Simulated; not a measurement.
# Pb2Cs3Cl2O5, r2SCAN: a self-consistent calculation at fixed positions

Program: an electronic-structure code (development build), plane waves with its own PAW datasets. The cell is a known structure type with other elements put in, then strained and with its atoms displaced. It was generated, and needn't be a real material.

## Input

Lengths are in Å, energies in eV and positions fractional. Keys for the starting density, mixing and convergence are left out.

```yaml
crystal:
  lattice:
    - [0.082034, 4.717673, 0.051754]
    - [4.594941, 0.082034, 0.02203]
    - [2.274252, 2.248948, -13.473595]
  atoms:
    - { symbol: Pb, position: [0.600755, 0.595355, 0.835611] }
    - { symbol: Pb, position: [0.408785, 0.411092, 0.174099] }
    - { symbol: Cs, position: [0.027175, 0.02728, 0.012008] }
    - { symbol: Cs, position: [0.155784, 0.139057, 0.667679] }
    - { symbol: Cs, position: [0.892658, 0.821798, 0.320885] }
    - { symbol: Cl, position: [0.741452, 0.698195, 0.589551] }
    - { symbol: Cl, position: [0.247488, 0.236213, 0.417306] }
    - { symbol: O, position: [0.502336, 0.485175, 0.000925] }
    - { symbol: O, position: [0.589233, 0.087042, 0.826498] }
    - { symbol: O, position: [0.075633, 0.604412, 0.822208] }
    - { symbol: O, position: [0.417201, 0.929089, 0.178306] }
    - { symbol: O, position: [0.901598, 0.396438, 0.185147] }
kpoints:
  mp_grid: { grid: [4, 4, 2], shift: [0.5, 0.5, 0.5] }
magnetization:
  spin_polarized: false
scf:
  occupations: { method: cold, width: 0.0621 }
  lower_state_search: "off"
hamiltonian:
  pseudopotentials: { kind: paw }
  xc: r2scan
basis:
  ecutwfc: 500
```

## Result

- Free energy: -45908.5755 eV per cell, -3825.7146 eV per atom (its zero depends on the PAW datasets)
- Energy extrapolated to zero smearing: -45908.5774 eV per cell
- Valence electrons: 99
- k-points at the start of the run: 16
- Spin: not polarised

Electrons near each atom are the smooth valence density's integral over a sphere (radii in Å: Pb 1.40, Cs 1.40, Cl 1.28, O 0.95). The spheres may overlap, only waves up to 11 Å⁻¹ are summed, and the values aren't ionic charges.

| Atom | Electrons |
|---|---|
| Pb 1 | 11.79 |
| Pb 2 | 11.77 |
| Cs 3 | 6.70 |
| Cs 4 | 6.71 |
| Cs 5 | 6.72 |
| Cl 6 | 6.12 |
| Cl 7 | 6.13 |
| O 8 | 5.50 |
| O 9 | 5.47 |
| O 10 | 5.46 |
| O 11 | 5.50 |
| O 12 | 5.47 |

Long-wave Fourier components of the smooth valence density, as its integral over the cell times exp(-iG·r), in electrons:

| h k l | d, Å | Re | Im |
|---|---|---|---|
| 0 0 1 | 13.508 | 18.2 | -1.29 |
| 0 0 2 | 6.754 | -16.3 | -0.64 |
| 1 0 0 | 4.662 | -9.65 | -0.62 |
| 1 0 1 | 4.627 | -20.0 | 0.14 |
| 0 1 0 | 4.534 | -11.4 | -1.08 |
| 0 1 1 | 4.521 | -17.6 | -1.17 |
| 0 0 3 | 4.503 | -19.1 | 2.83 |
| 1 0 -1 | 4.215 | -3.05 | 1.55 |
| 1 0 2 | 4.140 | -3.18 | -0.70 |
| 0 1 -1 | 4.106 | -0.76 | -0.36 |
| 0 1 2 | 4.077 | -3.48 | -2.36 |
| 1 0 -2 | 3.591 | 8.52 | -1.60 |
| 0 1 -2 | 3.515 | 10.2 | -1.19 |
| 1 0 3 | 3.514 | 8.69 | -3.68 |

This state isn't known to be the ground state.
